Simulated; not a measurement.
# HBa2ZnO6, a composed functional: a self-consistent calculation at fixed positions

Program: an electronic-structure code (development build), plane waves with its own PAW datasets. The cell is a slab in vacuum. It was generated, and needn't be a real material.

## Input

Lengths are in Å, energies in eV and positions fractional. Keys for the starting density, mixing and convergence are left out.

```yaml
crystal:
  lattice:
    - [5.723262, 0.0, 0.0]
    - [2.861168, -4.957203, 0.0]
    - [0.0, 0.0, 12.17756]
  atoms:
    - { symbol: H, position: [0.215935, 0.215266, 0.237468] }
    - { symbol: Ba, position: [0.549116, 0.544877, 0.333855] }
    - { symbol: Ba, position: [0.851617, 0.876102, 0.155484] }
    - { symbol: Zn, position: [0.515055, 0.582749, 0.044135] }
    - { symbol: O, position: [0.537422, 0.04459, 0.329384] }
    - { symbol: O, position: [0.03652, 0.520688, 0.335507] }
    - { symbol: O, position: [0.929186, 0.353154, 0.157844] }
    - { symbol: O, position: [0.407543, 0.892182, 0.144973] }
    - { symbol: O, position: [0.322448, 0.403307, 0.145034] }
    - { symbol: O, position: [0.053987, 0.078485, 0.310126] }
kpoints:
  mp_grid: { grid: [4, 4, 1], shift: [0.0, 0.0, 0.0] }
magnetization:
  spin_polarized: false
scf:
  occupations: { method: fermi_dirac }
  lower_state_search: "off"
hamiltonian:
  pseudopotentials: { kind: paw }
  xc:
    exchange: { pbe: { weight: 1.0, kappa: 0.733, mu: 0.1625 } }
    correlation: { pbe: { weight: 1.0, beta: 0.0484 } }
basis:
  ecutwfc: 420
```

## Result

- Free energy: -18485.6594 eV per cell, -1848.5659 eV per atom (its zero depends on the PAW datasets)
- Energy extrapolated to zero smearing: -18485.4045 eV per cell
- Valence electrons: 69
- k-points at the start of the run: 10
- Spin: not polarised

Electrons near each atom are the smooth valence density's integral over a sphere (radii in Å: H 0.66, Ba 1.40, Zn 1.40, O 0.95). The spheres may overlap, only waves up to 11 Å⁻¹ are summed, and the values aren't ionic charges.

| Atom | Electrons |
|---|---|
| H 1 | 0.35 |
| Ba 2 | 7.34 |
| Ba 3 | 7.41 |
| Zn 4 | 11.05 |
| O 5 | 5.30 |
| O 6 | 5.27 |
| O 7 | 5.31 |
| O 8 | 5.44 |
| O 9 | 5.36 |
| O 10 | 5.28 |

Long-wave Fourier components of the smooth valence density, as its integral over the cell times exp(-iG·r), in electrons:

| h k l | d, Å | Re | Im |
|---|---|---|---|
| 0 0 1 | 12.178 | 14.2 | -50.1 |
| 0 0 2 | 6.089 | -13.1 | -8.88 |
| 0 1 0 | 4.957 | -9.00 | 3.15 |
| 1 0 0 | 4.957 | -9.15 | -0.11 |
| 1 1 0 | 4.957 | 2.06 | -7.87 |
| 0 1 1 | 4.591 | -7.11 | 7.52 |
| 0 1 -1 | 4.591 | -5.79 | 3.17 |
| 1 0 1 | 4.591 | -8.92 | 1.13 |
| 1 0 -1 | 4.591 | -7.73 | -1.69 |
| 1 1 1 | 4.591 | 2.50 | -1.49 |
| 1 1 -1 | 4.591 | 9.94 | -6.81 |
| 0 0 3 | 4.059 | 6.76 | -10.6 |
| 0 1 2 | 3.844 | -4.78 | 8.51 |
| 0 1 -2 | 3.844 | -11.4 | 3.56 |

This state isn't known to be the ground state.
